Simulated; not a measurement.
# PbGeS4Li2, r2SCAN: a self-consistent calculation at fixed positions

Program: an electronic-structure code (development build), plane waves with its own PAW datasets. The cell is strained, with displaced atoms. It was generated, and needn't be a real material.

## Input

Lengths are in Å, energies in eV and positions fractional. Keys for the starting density, mixing and convergence are left out.

```yaml
crystal:
  lattice:
    - [-3.286836, 3.289326, 3.913982]
    - [3.288328, -3.290212, 3.91598]
    - [3.288808, 3.292183, -3.914726]
  atoms:
    - { symbol: Pb, position: [0.021467, 0.00674, 0.03281] }
    - { symbol: Ge, position: [0.514234, 0.480994, 0.979648] }
    - { symbol: S, position: [0.485315, 0.461984, 0.610369] }
    - { symbol: S, position: [0.535711, 0.160449, 0.987939] }
    - { symbol: S, position: [0.867609, 0.877002, 0.411296] }
    - { symbol: S, position: [0.156983, 0.556094, 0.0064] }
    - { symbol: Li, position: [0.750795, 0.211854, 0.476853] }
    - { symbol: Li, position: [0.263359, 0.768298, 0.516467] }
kpoints:
  mp_grid: { grid: [4, 4, 4], shift: [0.5, 0.5, 0.0] }
magnetization:
  spin_polarized: false
scf:
  occupations: { method: fermi_dirac, width: 0.1065 }
  lower_state_search: "off"
hamiltonian:
  pseudopotentials: { kind: paw }
  xc: r2scan
basis:
  ecutwfc: 500
```

## Result

- Free energy: -20264.1353 eV per cell, -2533.0169 eV per atom (its zero depends on the PAW datasets)
- Energy extrapolated to zero smearing: -20264.1353 eV per cell
- Valence electrons: 58
- k-points at the start of the run: 32
- Spin: not polarised

Electrons near each atom are the smooth valence density's integral over a sphere (radii in Å: Pb 1.40, Ge 1.40, S 1.32, Li 1.40). The spheres may overlap, only waves up to 11 Å⁻¹ are summed, and the values aren't ionic charges.

| Atom | Electrons |
|---|---|
| Pb 1 | 11.75 |
| Ge 2 | 13.56 |
| S 3 | 5.44 |
| S 4 | 5.61 |
| S 5 | 5.35 |
| S 6 | 5.31 |
| Li 7 | 2.86 |
| Li 8 | 2.74 |

Long-wave Fourier components of the smooth valence density, as its integral over the cell times exp(-iG·r), in electrons:

| h k l | d, Å | Re | Im |
|---|---|---|---|
| 0 1 -1 | 5.039 | -5.54 | 1.89 |
| 1 0 0 | 5.038 | -4.72 | -0.21 |
| 0 1 0 | 5.037 | -3.24 | -1.96 |
| 1 0 -1 | 5.035 | -4.12 | 2.93 |
| 0 0 1 | 4.654 | 18.6 | -0.09 |
| 1 -1 0 | 4.651 | 19.1 | -3.70 |
| 1 1 -1 | 3.915 | 10.0 | 0.02 |
| 1 -1 1 | 3.291 | 12.6 | -3.45 |
| 1 -1 -1 | 3.289 | 10.9 | -3.26 |
| 1 1 0 | 2.996 | 21.5 | 7.69 |
| 0 2 -1 | 2.996 | 18.7 | -6.32 |
| 1 1 -2 | 2.996 | 20.9 | 8.51 |
| 2 0 -1 | 2.994 | 18.7 | -12.0 |
| 0 1 -2 | 2.755 | -1.88 | -0.95 |

This state isn't known to be the ground state.
